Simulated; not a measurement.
# RhBi2, r2SCAN: a self-consistent calculation at fixed positions

Program: an electronic-structure code (development build), plane waves with its own PAW datasets. The cell is a known structure type with other elements put in, then strained and with its atoms displaced. It was generated, and needn't be a real material.

## Input

Lengths are in Å, energies in eV and positions fractional. Keys for the starting density, mixing and convergence are left out.

```yaml
crystal:
  lattice:
    - [0.003767, 3.304698, 0.058482]
    - [3.365755, 0.003767, -0.018794]
    - [1.721049, 1.541313, -6.265522]
  atoms:
    - { symbol: Rh, position: [0.010343, 0.938132, 0.007165] }
    - { symbol: Bi, position: [0.375426, 0.347077, 0.274797] }
    - { symbol: Bi, position: [0.554397, 0.664515, 0.731679] }
kpoints:
  mp_grid: { grid: [6, 6, 3], shift: [0.5, 0.5, 0.5] }
magnetization:
  spin_polarized: false
scf:
  occupations: { method: fermi_dirac }
  lower_state_search: "off"
hamiltonian:
  pseudopotentials: { kind: paw }
  xc: r2scan
basis:
  ecutwfc: 500
```

## Result

- Free energy: -31237.5374 eV per cell, -10412.5125 eV per atom (its zero depends on the PAW datasets)
- Energy extrapolated to zero smearing: -31237.5121 eV per cell
- Valence electrons: 47
- k-points at the start of the run: 54
- Spin: not polarised

Electrons near each atom are the smooth valence density's integral over a sphere (radii in Å: Rh 1.40, Bi 1.40). The spheres may overlap, only waves up to 11 Å⁻¹ are summed, and the values aren't ionic charges.

| Atom | Electrons |
|---|---|
| Rh 1 | 16.30 |
| Bi 2 | 12.87 |
| Bi 3 | 12.88 |

Long-wave Fourier components of the smooth valence density, as its integral over the cell times exp(-iG·r), in electrons:

| h k l | d, Å | Re | Im |
|---|---|---|---|
| 0 0 1 | 6.282 | 11.8 | -0.62 |
| 0 1 1 | 3.260 | -2.16 | 4.65 |
| 0 1 0 | 3.242 | 1.35 | 4.71 |
| 1 0 0 | 3.223 | -2.61 | -3.90 |
| 1 0 1 | 3.167 | 4.44 | -2.63 |
| 0 0 2 | 3.141 | -4.79 | -0.35 |
| 1 0 -1 | 2.640 | 18.0 | 1.85 |
| 0 1 2 | 2.638 | 19.2 | 2.08 |
| 0 1 -1 | 2.609 | 20.6 | 3.81 |
| 1 0 2 | 2.550 | 21.3 | 0.77 |
| 1 1 1 | 2.361 | 19.4 | 4.20 |
| 1 -1 0 | 2.354 | 17.6 | -1.08 |
| 1 -1 -1 | 2.229 | 10.1 | -2.27 |
| 1 1 0 | 2.223 | 7.40 | 2.47 |

This state isn't known to be the ground state.
